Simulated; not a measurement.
# NiBr2Os4Hf4, a composed functional: a self-consistent calculation at fixed positions

Program: an electronic-structure code (development build), plane waves with its own PAW datasets. The cell is a stack of two films. It was generated, and needn't be a real material.

## Input

Lengths are in Å, energies in eV and positions fractional. Keys for the starting density, mixing and convergence are left out.

```yaml
crystal:
  lattice:
    - [5.636717, 0.012095, 0.127584]
    - [-0.550113, -3.394524, 0.031579]
    - [0.271717, -0.15193, 12.428547]
  atoms:
    - { symbol: Ni, position: [0.846219, 0.429744, 0.155578] }
    - { symbol: Br, position: [0.599741, 0.811053, 0.245752] }
    - { symbol: Br, position: [0.121931, 0.034592, 0.078103] }
    - { symbol: Os, position: [0.754811, 0.427488, 0.426368] }
    - { symbol: Os, position: [0.235153, 0.441764, 0.588314] }
    - { symbol: Os, position: [0.728408, 0.461223, 0.735227] }
    - { symbol: Os, position: [0.254824, 0.467642, 0.886284] }
    - { symbol: Hf, position: [0.247759, 0.963124, 0.423492] }
    - { symbol: Hf, position: [0.740737, 0.931869, 0.587545] }
    - { symbol: Hf, position: [0.235121, 0.954917, 0.745701] }
    - { symbol: Hf, position: [0.735901, 0.932412, 0.895594] }
kpoints:
  mp_grid: { grid: [3, 5, 2], shift: [0.5, 0.5, 0.5] }
magnetization:
  spin_polarized: false
scf:
  occupations: { method: fermi_dirac }
  lower_state_search: "off"
hamiltonian:
  pseudopotentials: { kind: paw }
  xc: { exchange: { rpw86: 0.25, b88: 0.75 }, correlation: pbe }
basis:
  ecutwfc: 420
```

## Result

- Free energy: -120243.3421 eV per cell, -10931.2129 eV per atom (its zero depends on the PAW datasets)
- Energy extrapolated to zero smearing: -120243.2046 eV per cell
- Valence electrons: 200
- k-points at the start of the run: 15
- Spin: not polarised

Electrons near each atom are the smooth valence density's integral over a sphere (radii in Å: Ni 1.38, Br 1.40, Os 1.40, Hf 1.40). The spheres may overlap, only waves up to 11 Å⁻¹ are summed, and the values aren't ionic charges.

| Atom | Electrons |
|---|---|
| Ni 1 | 17.48 |
| Br 2 | 6.16 |
| Br 3 | 6.13 |
| Os 4 | 14.66 |
| Os 5 | 14.89 |
| Os 6 | 15.05 |
| Os 7 | 14.90 |
| Hf 8 | 23.86 |
| Hf 9 | 24.36 |
| Hf 10 | 24.51 |
| Hf 11 | 23.91 |

Long-wave Fourier components of the smooth valence density, as its integral over the cell times exp(-iG·r), in electrons:

| h k l | d, Å | Re | Im |
|---|---|---|---|
| 0 0 1 | 12.416 | -25.4 | 44.5 |
| 0 0 2 | 6.208 | 0.61 | 8.80 |
| 1 0 0 | 5.558 | 7.40 | 12.8 |
| 1 0 1 | 5.166 | 13.5 | 4.64 |
| 1 0 -1 | 4.984 | -1.67 | 18.1 |
| 1 0 2 | 4.243 | 19.1 | -8.88 |
| 0 0 3 | 4.139 | -27.0 | -6.02 |
| 1 0 -2 | 4.045 | -16.2 | 14.8 |
| 1 0 3 | 3.398 | -43.4 | -21.1 |
| 0 1 0 | 3.393 | 23.1 | 8.61 |
| 0 1 1 | 3.294 | -22.8 | 16.8 |
| 0 1 -1 | 3.252 | -1.77 | -22.1 |
| 1 0 -3 | 3.246 | 29.0 | -1.57 |
| 1 -1 0 | 3.131 | -4.28 | -6.51 |

This state isn't known to be the ground state.
